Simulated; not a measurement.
# Ni2F4ZnMn2H2Fe, a composed functional: a self-consistent calculation at fixed positions

Program: an electronic-structure code (development build), plane waves with its own PAW datasets. The cell is a stack of two films. It was generated, and needn't be a real material.

## Input

Lengths are in Å, energies in eV and positions fractional. Keys for the starting density, mixing and convergence are left out.

```yaml
crystal:
  lattice:
    - [3.281164, 0.002492, 0.002823]
    - [-0.002492, -3.283321, -0.001154]
    - [0.008342, 0.00341, 9.709283]
  atoms:
    - { symbol: Ni, position: [0.305586, 0.016256, 0.246916] }
    - { symbol: Ni, position: [0.811497, 0.515549, 0.477578] }
    - { symbol: F, position: [0.307613, 0.550691, 0.082513] }
    - { symbol: F, position: [0.798944, 0.022083, 0.073077] }
    - { symbol: Zn, position: [0.820768, 0.516989, 0.079891] }
    - { symbol: F, position: [0.305204, 0.023897, 0.470331] }
    - { symbol: F, position: [0.801024, 0.521608, 0.256791] }
    - { symbol: Mn, position: [0.757478, 0.58071, 0.823708] }
    - { symbol: Mn, position: [0.26981, 0.059939, 0.820665] }
    - { symbol: H, position: [0.754774, 0.084598, 0.7276] }
    - { symbol: H, position: [0.249418, 0.566397, 0.934891] }
    - { symbol: Fe, position: [0.256292, 0.587046, 0.622662] }
kpoints:
  mp_grid: { grid: [6, 6, 2], shift: [0.0, 0.5, 0.0] }
magnetization:
  spin_polarized: false
scf:
  occupations: { method: cold, width: 0.0449 }
  lower_state_search: "off"
hamiltonian:
  pseudopotentials: { kind: paw }
  xc: { exchange: slater, correlation: pbe }
basis:
  ecutwfc: 420
```

## Result

- Free energy: -29875.3760 eV per cell, -2489.6147 eV per atom (its zero depends on the PAW datasets)
- Energy extrapolated to zero smearing: -29875.3760 eV per cell
- Valence electrons: 124
- k-points at the start of the run: 36
- Spin: not polarised

Electrons near each atom are the smooth valence density's integral over a sphere (radii in Å: Ni 1.38, F 0.96, Zn 1.40, Mn 1.40, H 0.66, Fe 1.40). The spheres may overlap, only waves up to 11 Å⁻¹ are summed, and the values aren't ionic charges.

| Atom | Electrons |
|---|---|
| Ni 1 | 17.30 |
| Ni 2 | 17.69 |
| F 3 | 7.06 |
| F 4 | 7.01 |
| Zn 5 | 16.48 |
| F 6 | 6.61 |
| F 7 | 6.76 |
| Mn 8 | 15.24 |
| Mn 9 | 15.15 |
| H 10 | 0.60 |
| H 11 | 0.63 |
| Fe 12 | 16.07 |

Long-wave Fourier components of the smooth valence density, as its integral over the cell times exp(-iG·r), in electrons:

| h k l | d, Å | Re | Im |
|---|---|---|---|
| 0 0 1 | 9.709 | 0.47 | -1.89 |
| 0 0 2 | 4.855 | -4.22 | -5.71 |
| 0 1 0 | 3.283 | -18.2 | 9.25 |
| 1 0 0 | 3.281 | 2.58 | -3.85 |
| 0 0 3 | 3.236 | -28.6 | -4.61 |
| 0 1 -1 | 3.111 | 13.1 | 6.84 |
| 1 0 1 | 3.110 | 3.76 | 6.87 |
| 0 1 1 | 3.110 | 3.50 | -11.7 |
| 1 0 -1 | 3.107 | -4.71 | 6.79 |
| 1 0 2 | 2.721 | 1.29 | 16.3 |
| 0 1 -2 | 2.721 | -26.5 | -11.1 |
| 0 1 2 | 2.719 | -15.2 | 15.1 |
| 1 0 -2 | 2.716 | 15.3 | 19.7 |
| 0 0 4 | 2.427 | 9.99 | -22.9 |

This state isn't known to be the ground state.
